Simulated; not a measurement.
# O2Te7Cs2, BLYP: a self-consistent calculation at fixed positions

Program: an electronic-structure code (development build), plane waves with its own PAW datasets. The cell is a crystal's, with a point defect. It was generated, and needn't be a real material.

## Input

Lengths are in Å, energies in eV and positions fractional. Keys for the starting density, mixing and convergence are left out.

```yaml
crystal:
  lattice:
    - [6.553117, 0.012312, -0.04041]
    - [0.012312, 6.649348, -0.116214]
    - [-0.055361, -0.159211, 8.956777]
  atoms:
    - { symbol: O, position: [0.24372, 0.255751, 0.476199] }
    - { symbol: O, position: [0.726449, 0.768727, 0.510797] }
    - { symbol: Te, position: [0.618771, 0.133173, 0.302788] }
    - { symbol: Te, position: [0.91619, 0.378444, 0.290326] }
    - { symbol: Te, position: [0.105065, 0.86247, 0.306597] }
    - { symbol: Te, position: [0.589465, 0.401578, 0.665942] }
    - { symbol: Te, position: [0.399944, 0.873965, 0.671803] }
    - { symbol: Te, position: [0.891707, 0.12498, 0.691149] }
    - { symbol: Te, position: [0.084949, 0.601986, 0.699031] }
    - { symbol: Cs, position: [0.265334, 0.248292, 0.002664] }
    - { symbol: Cs, position: [0.729498, 0.756611, 0.9872] }
kpoints:
  mp_grid: { grid: [3, 3, 2], shift: [0.5, 0.5, 0.0] }
magnetization:
  spin_polarized: false
scf:
  occupations: { method: fermi_dirac, width: 0.0433 }
  lower_state_search: "off"
hamiltonian:
  pseudopotentials: { kind: paw }
  xc: blyp
basis:
  ecutwfc: 420
```

## Result

- Free energy: -61490.1455 eV per cell, -5590.0132 eV per atom (its zero depends on the PAW datasets)
- Energy extrapolated to zero smearing: -61490.1016 eV per cell
- Valence electrons: 142
- k-points at the start of the run: 10
- Spin: not polarised

Electrons near each atom are the smooth valence density's integral over a sphere (radii in Å: O 0.95, Te 1.40, Cs 1.40). The spheres may overlap, only waves up to 11 Å⁻¹ are summed, and the values aren't ionic charges.

| Atom | Electrons |
|---|---|
| O 1 | 5.26 |
| O 2 | 5.27 |
| Te 3 | 14.03 |
| Te 4 | 14.04 |
| Te 5 | 13.91 |
| Te 6 | 13.97 |
| Te 7 | 13.95 |
| Te 8 | 14.00 |
| Te 9 | 14.00 |
| Cs 10 | 6.70 |
| Cs 11 | 6.70 |

Long-wave Fourier components of the smooth valence density, as its integral over the cell times exp(-iG·r), in electrons:

| h k l | d, Å | Re | Im |
|---|---|---|---|
| 0 0 1 | 8.952 | -34.7 | 11.5 |
| 0 1 0 | 6.646 | 6.34 | -9.11 |
| 1 0 0 | 6.553 | 10.6 | 8.73 |
| 0 1 -1 | 5.429 | 8.34 | 11.9 |
| 1 0 -1 | 5.319 | -5.52 | 7.97 |
| 1 0 1 | 5.257 | 4.18 | -12.9 |
| 0 1 1 | 5.249 | -13.3 | -7.33 |
| 1 1 0 | 4.674 | 5.46 | 1.47 |
| 1 -1 0 | 4.658 | -21.2 | -6.95 |
| 0 0 2 | 4.476 | -40.5 | -13.2 |
| 1 1 -1 | 4.202 | -13.5 | -6.96 |
| 1 -1 1 | 4.160 | 0.74 | 8.15 |
| 1 -1 -1 | 4.106 | 23.5 | -2.06 |
| 1 1 1 | 4.088 | -7.29 | 7.92 |

This state isn't known to be the ground state.
